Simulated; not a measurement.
# MnNiF5, RPBE: a self-consistent calculation at fixed positions

Program: an electronic-structure code (development build), plane waves with its own PAW datasets. The cell is a known structure type with other elements put in, at an estimated volume. It was generated, and needn't be a real material.

## Input

Lengths are in Å, energies in eV and positions fractional. Keys for the starting density, mixing and convergence are left out.

```yaml
crystal:
  lattice:
    - [0.0, 0.0, 3.531988]
    - [3.687916, -3.079344, 1.765994]
    - [3.687916, 3.079344, -1.765994]
  atoms:
    - { symbol: Mn, position: [0.0, 0.0, 0.0] }
    - { symbol: Ni, position: [0.0, 0.5, 0.5] }
    - { symbol: F, position: [0.0, 0.742, 0.742] }
    - { symbol: F, position: [0.0, 0.258, 0.258] }
    - { symbol: F, position: [0.5, 0.5, 0.5] }
    - { symbol: F, position: [0.709, 0.791, 0.209] }
    - { symbol: F, position: [0.291, 0.209, 0.791] }
kpoints:
  mp_grid: { grid: [6, 4, 4], shift: [0.5, 0.0, 0.0] }
magnetization:
  spin_polarized: false
scf:
  occupations: { method: cold, width: 0.1265 }
  lower_state_search: "off"
hamiltonian:
  pseudopotentials: { kind: paw }
  xc: rpbe
basis:
  ecutwfc: 420
```

## Result

- Free energy: -13796.1521 eV per cell, -1970.8789 eV per atom (its zero depends on the PAW datasets)
- Energy extrapolated to zero smearing: -13796.1370 eV per cell
- Valence electrons: 68
- k-points at the start of the run: 30
- Spin: not polarised

Electrons near each atom are the smooth valence density's integral over a sphere (radii in Å: Mn 1.40, Ni 1.38, F 0.96). The spheres may overlap, only waves up to 11 Å⁻¹ are summed, and the values aren't ionic charges.

| Atom | Electrons |
|---|---|
| Mn 1 | 14.42 |
| Ni 2 | 19.90 |
| F 3 | 6.77 |
| F 4 | 6.77 |
| F 5 | 6.85 |
| F 6 | 6.74 |
| F 7 | 6.74 |

Long-wave Fourier components of the smooth valence density, as its integral over the cell times exp(-iG·r), in electrons:

| h k l | d, Å | Re | Im |
|---|---|---|---|
| 0 0 1 | 4.727 | -6.93 | 0.00 |
| 0 1 0 | 4.727 | -6.93 | 0.00 |
| 0 1 1 | 3.688 | 31.8 | 0.00 |
| 1 0 -1 | 3.186 | -9.24 | 0.00 |
| 1 1 0 | 3.186 | -9.24 | 0.00 |
| 0 1 -1 | 3.079 | 31.0 | 0.00 |
| 1 0 0 | 3.064 | 26.6 | 0.00 |
| 1 1 -1 | 3.064 | 26.6 | 0.00 |
| 0 0 2 | 2.364 | 7.86 | 0.00 |
| 0 2 0 | 2.364 | 7.86 | 0.00 |
| 1 0 -2 | 2.357 | 4.24 | 0.00 |
| 1 1 1 | 2.357 | 4.24 | 0.00 |
| 1 2 0 | 2.357 | 4.24 | 0.00 |
| 1 -1 -1 | 2.357 | 4.24 | 0.00 |

This state isn't known to be the ground state.
